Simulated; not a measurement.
# OsSr2O6H4, r2SCAN: a self-consistent calculation at fixed positions

Program: an electronic-structure code (development build), plane waves with its own PAW datasets. The cell is a known structure type with other elements put in, at an estimated volume. It was generated, and needn't be a real material.

## Input

Lengths are in Å, energies in eV and positions fractional. Keys for the starting density, mixing and convergence are left out.

```yaml
crystal:
  lattice:
    - [0.0, 5.539281, 0.0]
    - [5.539281, 0.0, 0.0]
    - [2.76964, 2.76964, -4.669454]
  atoms:
    - { symbol: Os, position: [0.5, 0.5, 0.0] }
    - { symbol: Sr, position: [0.25, 0.75, 0.5] }
    - { symbol: Sr, position: [0.75, 0.25, 0.5] }
    - { symbol: O, position: [0.3147, 0.3147, 0.3706] }
    - { symbol: O, position: [0.6853, 0.6853, 0.6294] }
    - { symbol: O, position: [0.752, 0.752, 0.0] }
    - { symbol: O, position: [0.752, 0.248, 0.0] }
    - { symbol: O, position: [0.248, 0.248, 0.0] }
    - { symbol: O, position: [0.248, 0.752, 0.0] }
    - { symbol: H, position: [0.874797, 0.874797, 0.0] }
    - { symbol: H, position: [0.874797, 0.125203, 0.0] }
    - { symbol: H, position: [0.125203, 0.125203, 0.0] }
    - { symbol: H, position: [0.125203, 0.874797, 0.0] }
kpoints:
  mp_grid: { grid: [4, 4, 4], shift: [0.0, 0.0, 0.0] }
magnetization:
  spin_polarized: false
scf:
  occupations: { method: fermi_dirac }
  lower_state_search: "off"
hamiltonian:
  pseudopotentials: { kind: paw }
  xc: r2scan
basis:
  ecutwfc: 500
```

## Result

- Free energy: -21982.8099 eV per cell, -1690.9854 eV per atom (its zero depends on the PAW datasets)
- Energy extrapolated to zero smearing: -21982.7037 eV per cell
- Valence electrons: 76
- k-points at the start of the run: 13
- Spin: not polarised

Electrons near each atom are the smooth valence density's integral over a sphere (radii in Å: Os 1.40, Sr 1.40, O 0.95, H 0.66). The spheres may overlap, only waves up to 11 Å⁻¹ are summed, and the values aren't ionic charges.

| Atom | Electrons |
|---|---|
| Os 1 | 16.47 |
| Sr 2 | 7.91 |
| Sr 3 | 7.91 |
| O 4 | 5.86 |
| O 5 | 5.86 |
| O 6 | 5.93 |
| O 7 | 5.93 |
| O 8 | 5.93 |
| O 9 | 5.93 |
| H 10 | 1.10 |
| H 11 | 1.10 |
| H 12 | 1.10 |
| H 13 | 1.10 |

Long-wave Fourier components of the smooth valence density, as its integral over the cell times exp(-iG·r), in electrons:

| h k l | d, Å | Re | Im |
|---|---|---|---|
| 0 1 1 | 4.764 | -14.2 | 0.00 |
| 1 0 1 | 4.764 | -14.2 | 0.00 |
| 0 1 0 | 4.764 | -14.2 | 0.00 |
| 1 0 0 | 4.764 | -14.2 | 0.00 |
| 0 0 1 | 4.670 | 15.9 | 0.00 |
| 1 -1 0 | 3.917 | 10.6 | 0.00 |
| 1 1 1 | 3.917 | 10.6 | 0.00 |
| 1 1 0 | 3.001 | 12.8 | 0.00 |
| 1 1 2 | 3.001 | 12.8 | 0.00 |
| 1 -1 1 | 3.001 | 12.8 | 0.00 |
| 1 -1 -1 | 3.001 | 12.8 | 0.00 |
| 0 2 1 | 2.770 | 7.94 | 0.00 |
| 2 0 1 | 2.770 | 7.94 | 0.00 |
| 0 1 2 | 2.714 | 1.46 | 0.00 |

This state isn't known to be the ground state.
